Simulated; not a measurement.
# F6FeSn, PBEsol: a self-consistent calculation at fixed positions

Program: an electronic-structure code (development build), plane waves with its own PAW datasets. The cell is strained, with displaced atoms. It was generated, and needn't be a real material.

## Input

Lengths are in Å, energies in eV and positions fractional. Keys for the starting density, mixing and convergence are left out.

```yaml
crystal:
  lattice:
    - [5.286774, -0.001576, 0.011115]
    - [-2.644752, 4.548548, -0.015675]
    - [-2.633955, 1.506316, 4.73231]
  atoms:
    - { symbol: F, position: [0.461802, 0.996585, 0.27032] }
    - { symbol: F, position: [0.002074, 0.118648, 0.289377] }
    - { symbol: F, position: [0.83253, 0.629809, 0.204899] }
    - { symbol: F, position: [0.616958, 0.071069, 0.768392] }
    - { symbol: F, position: [0.012051, 0.755648, 0.788063] }
    - { symbol: F, position: [0.214404, 0.379521, 0.805073] }
    - { symbol: Fe, position: [0.485104, 0.510118, 0.477039] }
    - { symbol: Sn, position: [0.988129, 0.005995, 0.003146] }
kpoints:
  mp_grid: { grid: [4, 4, 4], shift: [0.0, 0.5, 0.0] }
magnetization:
  spin_polarized: false
scf:
  occupations: { method: fermi_dirac }
  lower_state_search: "off"
hamiltonian:
  pseudopotentials: { kind: paw }
  xc: pbesol
basis:
  ecutwfc: 420
```

## Result

- Free energy: -15195.5646 eV per cell, -1899.4456 eV per atom (its zero depends on the PAW datasets)
- Energy extrapolated to zero smearing: -15195.3108 eV per cell
- Valence electrons: 72
- k-points at the start of the run: 32
- Spin: not polarised

Electrons near each atom are the smooth valence density's integral over a sphere (radii in Å: F 0.96, Fe 1.40, Sn 1.40). The spheres may overlap, only waves up to 11 Å⁻¹ are summed, and the values aren't ionic charges.

| Atom | Electrons |
|---|---|
| F 1 | 6.60 |
| F 2 | 6.70 |
| F 3 | 6.82 |
| F 4 | 6.73 |
| F 5 | 6.59 |
| F 6 | 6.74 |
| Fe 7 | 14.51 |
| Sn 8 | 13.58 |

Long-wave Fourier components of the smooth valence density, as its integral over the cell times exp(-iG·r), in electrons:

| h k l | d, Å | Re | Im |
|---|---|---|---|
| 0 0 1 | 4.741 | 1.12 | -2.23 |
| 1 0 0 | 4.352 | 3.42 | 1.02 |
| 1 -1 -1 | 4.345 | 1.20 | 2.58 |
| 0 1 0 | 4.337 | 5.04 | 0.18 |
| 1 -1 0 | 3.856 | 19.1 | 0.79 |
| 1 0 -1 | 3.842 | 17.9 | 0.54 |
| 0 1 1 | 3.824 | 19.0 | -2.49 |
| 1 0 1 | 2.808 | 24.2 | 2.80 |
| 0 1 -1 | 2.807 | 14.0 | 3.48 |
| 1 -1 -2 | 2.799 | 26.4 | 1.48 |
| 2 -1 -1 | 2.643 | 4.21 | 5.33 |
| 1 -2 -1 | 2.631 | 5.27 | 6.63 |
| 1 1 0 | 2.629 | 5.99 | 7.05 |
| 1 -1 1 | 2.422 | -5.37 | -6.46 |

This state isn't known to be the ground state.
